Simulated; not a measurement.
# Rh2H2, a composed functional: a self-consistent calculation at fixed positions

Program: an electronic-structure code (development build), plane waves with its own PAW datasets. The cell is a known structure type with other elements put in, at an estimated volume. It was generated, and needn't be a real material.

## Input

Lengths are in Å, energies in eV and positions fractional. Keys for the starting density, mixing and convergence are left out.

```yaml
crystal:
  lattice:
    - [3.826217, 0.0, 0.0]
    - [0.0, 2.372048, 0.0]
    - [0.0, 0.0, 4.134756]
  atoms:
    - { symbol: Rh, position: [0.25, 0.5, 0.667] }
    - { symbol: Rh, position: [0.75, 0.5, 0.333] }
    - { symbol: H, position: [0.25, 0.0, 0.167] }
    - { symbol: H, position: [0.75, 0.0, 0.833] }
kpoints:
  mp_grid: { grid: [5, 7, 4], shift: [0.5, 0.5, 0.5] }
magnetization:
  spin_polarized: false
scf:
  occupations: { method: fermi_dirac }
  lower_state_search: "off"
hamiltonian:
  pseudopotentials: { kind: paw }
  xc:
    exchange: { pbe: { weight: 1.0, kappa: 0.604, mu: 0.1801 } }
    correlation: pbe
basis:
  ecutwfc: 420
```

## Result

- Free energy: -12768.6672 eV per cell, -3192.1668 eV per atom (its zero depends on the PAW datasets)
- Energy extrapolated to zero smearing: -12768.6169 eV per cell
- Valence electrons: 36
- k-points at the start of the run: 24
- Spin: not polarised

Electrons near each atom are the smooth valence density's integral over a sphere (radii in Å: Rh 1.40, H 0.66). The spheres may overlap, only waves up to 11 Å⁻¹ are summed, and the values aren't ionic charges.

| Atom | Electrons |
|---|---|
| Rh 1 | 16.62 |
| Rh 2 | 16.62 |
| H 3 | 0.49 |
| H 4 | 0.49 |

Long-wave Fourier components of the smooth valence density, as its integral over the cell times exp(-iG·r), in electrons:

| h k l | d, Å | Re | Im |
|---|---|---|---|
| 0 0 1 | 4.135 | -12.4 | 0.00 |
| 1 0 1 | 2.808 | 16.5 | 0.00 |
| 1 0 -1 | 2.808 | -16.5 | 0.00 |
| 0 1 0 | 2.372 | -15.9 | 0.00 |
| 0 0 2 | 2.067 | -7.32 | 0.00 |
| 0 1 1 | 2.058 | 7.35 | 0.00 |
| 0 1 -1 | 2.058 | 7.35 | 0.00 |
| 2 0 0 | 1.913 | -13.1 | 0.00 |
| 1 0 2 | 1.819 | -10.3 | 0.00 |
| 1 0 -2 | 1.819 | 10.3 | 0.00 |
| 1 1 1 | 1.812 | -10.3 | 0.00 |
| 1 1 -1 | 1.812 | 10.3 | 0.00 |
| 1 -1 1 | 1.812 | -10.3 | 0.00 |
| 1 -1 -1 | 1.812 | 10.3 | 0.00 |

This state isn't known to be the ground state.
